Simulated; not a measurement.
# P2Ni2Y, PBE: a self-consistent calculation at fixed positions

Program: an electronic-structure code (development build), plane waves with its own PAW datasets. The cell matches entry 1538586 of the Crystallography Open Database, at 1.002 times its volume per atom.

## Input

Lengths are in Å, energies in eV and positions fractional. Keys for the starting density, mixing and convergence are left out.

```yaml
crystal:
  lattice:
    - [0.0, 3.862275, 0.0]
    - [3.862275, 0.0, 0.0]
    - [1.931137, 1.931137, -4.669959]
  atoms:
    - { symbol: P, position: [0.375, 0.375, 0.25] }
    - { symbol: P, position: [0.625, 0.625, 0.75] }
    - { symbol: Ni, position: [0.75, 0.25, 0.5] }
    - { symbol: Ni, position: [0.25, 0.75, 0.5] }
    - { symbol: "Y", position: [0.0, 0.0, 0.0] }
kpoints:
  mp_grid: { grid: [5, 5, 4], shift: [0.0, 0.0, 0.0] }
magnetization:
  spin_polarized: false
scf:
  occupations: { method: fermi_dirac }
  lower_state_search: "off"
hamiltonian:
  pseudopotentials: { kind: paw }
  xc: pbe
basis:
  ecutwfc: 420
```

## Result

- Free energy: -17044.6505 eV per cell, -3408.9301 eV per atom (its zero depends on the PAW datasets)
- Energy extrapolated to zero smearing: -17044.6188 eV per cell
- Valence electrons: 57
- k-points at the start of the run: 33
- Spin: not polarised

Electrons near each atom are the smooth valence density's integral over a sphere (radii in Å: P 1.39, Ni 1.38, Y 1.40). The spheres may overlap, only waves up to 11 Å⁻¹ are summed, and the values aren't ionic charges.

| Atom | Electrons |
|---|---|
| P 1 | 5.08 |
| P 2 | 5.08 |
| Ni 3 | 18.26 |
| Ni 4 | 18.26 |
| Y 5 | 9.03 |

Long-wave Fourier components of the smooth valence density, as its integral over the cell times exp(-iG·r), in electrons:

| h k l | d, Å | Re | Im |
|---|---|---|---|
| 0 0 1 | 4.670 | -24.0 | 0.00 |
| 0 1 0 | 3.569 | 2.89 | 0.00 |
| 0 1 1 | 3.569 | 2.89 | 0.00 |
| 1 0 0 | 3.569 | 2.89 | 0.00 |
| 1 0 1 | 3.569 | 2.89 | 0.00 |
| 1 1 1 | 2.731 | -18.6 | 0.00 |
| 1 -1 0 | 2.731 | -18.6 | 0.00 |
| 0 1 -1 | 2.424 | 5.30 | 0.00 |
| 1 0 -1 | 2.424 | 5.30 | 0.00 |
| 0 1 2 | 2.424 | 5.31 | 0.00 |
| 1 0 2 | 2.424 | 5.31 | 0.00 |
| 1 1 0 | 2.357 | 27.5 | 0.00 |
| 1 -1 1 | 2.357 | 27.5 | 0.00 |
| 1 -1 -1 | 2.357 | 27.5 | 0.00 |

This state isn't known to be the ground state.
